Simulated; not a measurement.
# Be2O2, r2SCAN: a self-consistent calculation at fixed positions

Program: an electronic-structure code (development build), plane waves with its own PAW datasets. The cell is strained, with displaced atoms. It was generated, and needn't be a real material.

## Input

Lengths are in Å, energies in eV and positions fractional. Keys for the starting density, mixing and convergence are left out.

```yaml
crystal:
  lattice:
    - [2.668636, -0.023524, -0.020034]
    - [-1.35469, 2.347269, 0.026227]
    - [-0.032533, 0.030396, 4.528268]
  atoms:
    - { symbol: Be, position: [0.369454, 0.710952, 0.001496] }
    - { symbol: Be, position: [0.621925, 0.328331, 0.530755] }
    - { symbol: O, position: [0.335651, 0.625406, 0.338965] }
    - { symbol: O, position: [0.664936, 0.29009, 0.887608] }
kpoints:
  mp_grid: { grid: [8, 8, 4], shift: [0.5, 0.5, 0.0] }
magnetization:
  spin_polarized: false
scf:
  occupations: { method: fermi_dirac }
  lower_state_search: "off"
hamiltonian:
  pseudopotentials: { kind: paw }
  xc: r2scan
basis:
  ecutwfc: 500
```

## Result

- Free energy: -1329.3605 eV per cell, -332.3401 eV per atom (its zero depends on the PAW datasets)
- Energy extrapolated to zero smearing: -1329.3605 eV per cell
- Valence electrons: 16
- k-points at the start of the run: 128
- Spin: not polarised

Electrons near each atom are the smooth valence density's integral over a sphere (radii in Å: Be 1.31, O 0.95). The spheres may overlap, only waves up to 11 Å⁻¹ are summed, and the values aren't ionic charges.

| Atom | Electrons |
|---|---|
| Be 1 | 5.19 |
| Be 2 | 3.65 |
| O 3 | 5.92 |
| O 4 | 6.01 |

Long-wave Fourier components of the smooth valence density, as the integral over the cell of the density times exp(-iG·r), in electrons:

| h k l | d, Å | Re | Im |
|---|---|---|---|
| 0 0 1 | 4.528 | 1.26 | -0.95 |
| 0 1 0 | 2.335 | -3.73 | -0.97 |
| 1 -1 0 | 2.334 | -3.78 | 0.98 |
| 1 0 0 | 2.300 | -4.11 | 0.00 |
| 0 0 2 | 2.264 | -0.67 | 6.84 |
| 1 -1 -1 | 2.091 | -5.67 | -2.38 |
| 0 1 1 | 2.087 | 4.74 | -2.01 |
| 0 1 -1 | 2.064 | -3.37 | -4.81 |
| 1 -1 1 | 2.058 | 2.76 | -4.04 |
| 1 0 -1 | 2.055 | 3.77 | 3.10 |
| 1 0 1 | 2.045 | -4.53 | 3.69 |
| 1 -1 -2 | 1.641 | 0.32 | 0.85 |
| 0 1 2 | 1.636 | 1.34 | -2.89 |
| 1 0 -2 | 1.618 | 0.51 | 3.15 |

This state isn't known to be the ground state.
